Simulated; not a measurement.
# BaB2O5Cu, r2SCAN +U: a self-consistent calculation at fixed positions

Program: an electronic-structure code (development build), plane waves with its own PAW datasets. The cell is strained, with displaced atoms. It was generated, and needn't be a real material.

## Input

Lengths are in Å, energies in eV and positions fractional. Keys for the starting density, mixing and convergence are left out.

```yaml
crystal:
  lattice:
    - [3.027845, 4.520807, 0.1103]
    - [3.365981, -4.760066, -0.113054]
    - [0.420435, -0.111889, -4.073755]
  atoms:
    - { symbol: Ba, position: [0.005261, 0.008354, 0.997254] }
    - { symbol: B, position: [0.487228, 0.870014, 0.600736] }
    - { symbol: B, position: [0.12344, 0.507606, 0.383934] }
    - { symbol: O, position: [0.243037, 0.769588, 0.502409] }
    - { symbol: O, position: [0.548333, 0.078374, 0.754252] }
    - { symbol: O, position: [0.919307, 0.451368, 0.256015] }
    - { symbol: O, position: [0.662988, 0.756182, 0.535119] }
    - { symbol: O, position: [0.241572, 0.342743, 0.483526] }
    - { symbol: Cu, position: [0.57112, 0.40844, 0.499134] }
kpoints:
  mp_grid: { grid: [4, 4, 5], shift: [0.5, 0.5, 0.5] }
magnetization:
  spin_polarized: true
scf:
  occupations: { method: fermi_dirac, width: 0.0158 }
hamiltonian:
  pseudopotentials: { kind: paw }
  xc: r2scan
  hubbard:
    projectors: all-electron-ortho-atomic
    sites: [{ species: Cu, l: d, u_eff: 3.01 }]
    double_counting: amf
basis:
  ecutwfc: 500
```

## Result

- Free energy: -15759.4645 eV per cell, -1751.0516 eV per atom (its zero depends on the PAW datasets)
- Energy extrapolated to zero smearing: -15759.4645 eV per cell
- Valence electrons: 65
- k-points at the start of the run: 40
- Spin: collinear
- Total spin moment of the cell: about 1.0 μB

Electrons near each atom are the smooth valence density's integral over a sphere (radii in Å: Ba 1.40, B 1.15, O 0.95, Cu 1.40). The spheres may overlap, only waves up to 11 Å⁻¹ are summed, and the values aren't ionic charges. The spin moments are the program's own, from other spheres that don't overlap.

| Atom | Electrons | Spin moment, μB |
|---|---|---|
| Ba 1 | 7.33 | 0.00 |
| B 2 | 5.59 | 0.00 |
| B 3 | 5.76 | 0.00 |
| O 4 | 6.00 | 0.00 |
| O 5 | 5.89 | 0.04 |
| O 6 | 6.07 | 0.01 |
| O 7 | 5.90 | 0.06 |
| O 8 | 6.03 | 0.05 |
| Cu 9 | 19.27 | 0.72 |

Eigenvalues of the Hubbard occupation matrices (spin up; spin down):

- Cu 9 3d: 0.98 0.99 0.99 0.99 0.99; 0.27 0.98 0.99 0.99 0.99

Long-wave Fourier components of the smooth valence density, as the integral over the cell of the density times exp(-iG·r), in electrons:

| h k l | d, Å | Re | Im |
|---|---|---|---|
| 0 1 0 | 5.411 | -10.8 | -5.89 |
| 1 0 0 | 5.075 | -12.1 | 3.60 |
| 1 -1 0 | 4.627 | 4.69 | -8.29 |
| 0 0 1 | 4.070 | -29.0 | 0.59 |
| 0 1 1 | 3.446 | 18.2 | 12.6 |
| 1 0 1 | 3.263 | 18.5 | -10.9 |
| 1 1 0 | 3.174 | 6.66 | 1.15 |
| 1 -1 -1 | 3.131 | -5.18 | 6.23 |
| 1 0 -1 | 3.095 | 19.6 | 9.97 |
| 0 1 -1 | 3.089 | 19.4 | -8.66 |
| 1 -1 1 | 2.986 | -6.01 | 7.18 |
| 1 -2 0 | 2.852 | 2.34 | 13.6 |
| 0 2 0 | 2.705 | 5.07 | 17.3 |
| 2 -1 0 | 2.703 | 0.92 | 13.4 |

This state isn't known to be the ground state.
